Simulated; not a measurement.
# C4O8, PBEsol: a self-consistent calculation at fixed positions

Program: an electronic-structure code (development build), plane waves with its own PAW datasets. The cell is strained, with displaced atoms. It was generated, and needn't be a real material.

## Input

Lengths are in Å, energies in eV and positions fractional. Keys for the starting density, mixing and convergence are left out.

```yaml
crystal:
  lattice:
    - [5.66207769, 0.00483849, 0.13464938]
    - [0.00483849, 5.59595034, -0.117524]
    - [0.13464938, -0.117524, 5.52613636]
  atoms:
    - { symbol: C, position: [0.01207596, 0.99844433, 0.00121801] }
    - { symbol: C, position: [0.50908572, 0.0054602, 0.50241086] }
    - { symbol: C, position: [0.50465495, 0.51418981, 0.99918635] }
    - { symbol: C, position: [0.98783384, 0.47439183, 0.49675225] }
    - { symbol: O, position: [0.09581889, 0.09401365, 0.10926726] }
    - { symbol: O, position: [0.39902874, 0.90452364, 0.63004651] }
    - { symbol: O, position: [0.62328618, 0.39553864, 0.89915097] }
    - { symbol: O, position: [0.8957416, 0.60430023, 0.3898051] }
    - { symbol: O, position: [0.88324235, 0.89308619, 0.90463063] }
    - { symbol: O, position: [0.6298574, 0.10213531, 0.41382435] }
    - { symbol: O, position: [0.40464965, 0.60823481, 0.10413474] }
    - { symbol: O, position: [0.10673968, 0.37659148, 0.63154536] }
kpoints:
  mp_grid: { grid: [3, 3, 3], shift: [0.0, 0.5, 0.5] }
magnetization:
  spin_polarized: false
scf:
  occupations: { method: fermi_dirac, width: 0.0117 }
  lower_state_search: "off"
hamiltonian:
  pseudopotentials: { kind: paw }
  xc: pbesol
basis:
  ecutwfc: 420
```

## Result

- Free energy: -5454.8949 eV per cell, -454.5746 eV per atom (its zero depends on the PAW datasets)
- Energy extrapolated to zero smearing: -5454.8949 eV per cell
- Valence electrons: 64
- k-points at the start of the run: 14
- Spin: not polarised

Electrons near each atom are the smooth valence density's integral over a sphere (radii in Å: C 1.06, O 0.95). The spheres may overlap, only waves up to 11 Å⁻¹ are summed, and the values aren't ionic charges.

| Atom | Electrons |
|---|---|
| C 1 | 7.88 |
| C 2 | 7.41 |
| C 3 | 7.99 |
| C 4 | 6.26 |
| O 5 | 6.55 |
| O 6 | 6.18 |
| O 7 | 6.27 |
| O 8 | 6.12 |
| O 9 | 6.22 |
| O 10 | 6.39 |
| O 11 | 6.55 |
| O 12 | 5.97 |

Long-wave Fourier components of the smooth valence density, as its integral over the cell times exp(-iG·r), in electrons:

| h k l | d, Å | Re | Im |
|---|---|---|---|
| 1 0 0 | 5.657 | 0.61 | 2.35 |
| 0 1 0 | 5.592 | 1.00 | -0.50 |
| 0 0 1 | 5.518 | 1.24 | 1.38 |
| 1 0 1 | 4.049 | 0.86 | -1.60 |
| 0 1 -1 | 4.013 | -1.82 | 1.35 |
| 1 1 0 | 3.983 | 0.63 | -1.81 |
| 1 -1 0 | 3.971 | 0.34 | 1.09 |
| 1 0 -1 | 3.858 | -0.60 | 0.57 |
| 0 1 1 | 3.847 | 0.39 | 2.37 |
| 1 -1 1 | 3.325 | 26.3 | -2.05 |
| 1 1 1 | 3.236 | 26.9 | -3.01 |
| 1 1 -1 | 3.224 | 25.5 | 1.05 |
| 1 -1 -1 | 3.130 | 26.0 | 0.89 |
| 2 0 0 | 2.829 | 14.4 | -0.61 |

This state isn't known to be the ground state.
